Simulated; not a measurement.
# LaCuGa3, PBE: a self-consistent calculation at fixed positions

Program: an electronic-structure code (development build), plane waves with its own PAW datasets. The cell matches entry 4344611 of the Crystallography Open Database, at 0.977 times its volume per atom.

## Input

Lengths are in Å, energies in eV and positions fractional. Keys for the starting density, mixing and convergence are left out.

```yaml
crystal:
  lattice:
    - [0.0, 4.250996, 0.0]
    - [4.250996, 0.0, 0.0]
    - [2.125498, 2.125498, -5.184216]
  atoms:
    - { symbol: La, position: [0.1336, 0.1336, 0.7328] }
    - { symbol: Cu, position: [0.5204, 0.5204, 0.9592] }
    - { symbol: Ga, position: [0.8827, 0.3827, 0.2346] }
    - { symbol: Ga, position: [0.3827, 0.8827, 0.2346] }
    - { symbol: Ga, position: [0.7515, 0.7515, 0.497] }
kpoints:
  mp_grid: { grid: [5, 5, 4], shift: [0.5, 0.5, 0.0] }
magnetization:
  spin_polarized: false
scf:
  occupations: { method: fermi_dirac }
  lower_state_search: "off"
hamiltonian:
  pseudopotentials: { kind: paw }
  xc: pbe
basis:
  ecutwfc: 420
```

## Result

- Free energy: -24226.8717 eV per cell, -4845.3743 eV per atom (its zero depends on the PAW datasets)
- Energy extrapolated to zero smearing: -24226.8371 eV per cell
- Valence electrons: 69
- k-points at the start of the run: 33
- Spin: not polarised

Electrons near each atom are the smooth valence density's integral over a sphere (radii in Å: La 1.40, Cu 1.40, Ga 1.40). The spheres may overlap, only waves up to 11 Å⁻¹ are summed, and the values aren't ionic charges.

| Atom | Electrons |
|---|---|
| La 1 | 8.18 |
| Cu 2 | 18.76 |
| Ga 3 | 12.19 |
| Ga 4 | 12.19 |
| Ga 5 | 12.41 |

Long-wave Fourier components of the smooth valence density, as its integral over the cell times exp(-iG·r), in electrons:

| h k l | d, Å | Re | Im |
|---|---|---|---|
| 0 0 1 | 5.184 | 6.76 | -10.8 |
| 0 1 0 | 3.933 | -12.0 | 8.07 |
| 0 1 1 | 3.933 | -12.0 | -8.07 |
| 1 0 0 | 3.933 | -12.0 | 8.07 |
| 1 0 1 | 3.933 | -12.0 | -8.07 |
| 1 1 1 | 3.006 | 9.38 | 0.00 |
| 1 -1 0 | 3.006 | 9.37 | 0.00 |
| 0 1 2 | 2.682 | -15.6 | 5.22 |
| 0 1 -1 | 2.682 | -15.6 | -5.22 |
| 1 0 2 | 2.682 | -15.6 | 5.22 |
| 1 0 -1 | 2.682 | -15.6 | -5.22 |
| 1 1 0 | 2.600 | 2.79 | -22.9 |
| 1 1 2 | 2.600 | 2.79 | 22.9 |
| 1 -1 1 | 2.600 | 2.79 | 22.9 |

This state isn't known to be the ground state.
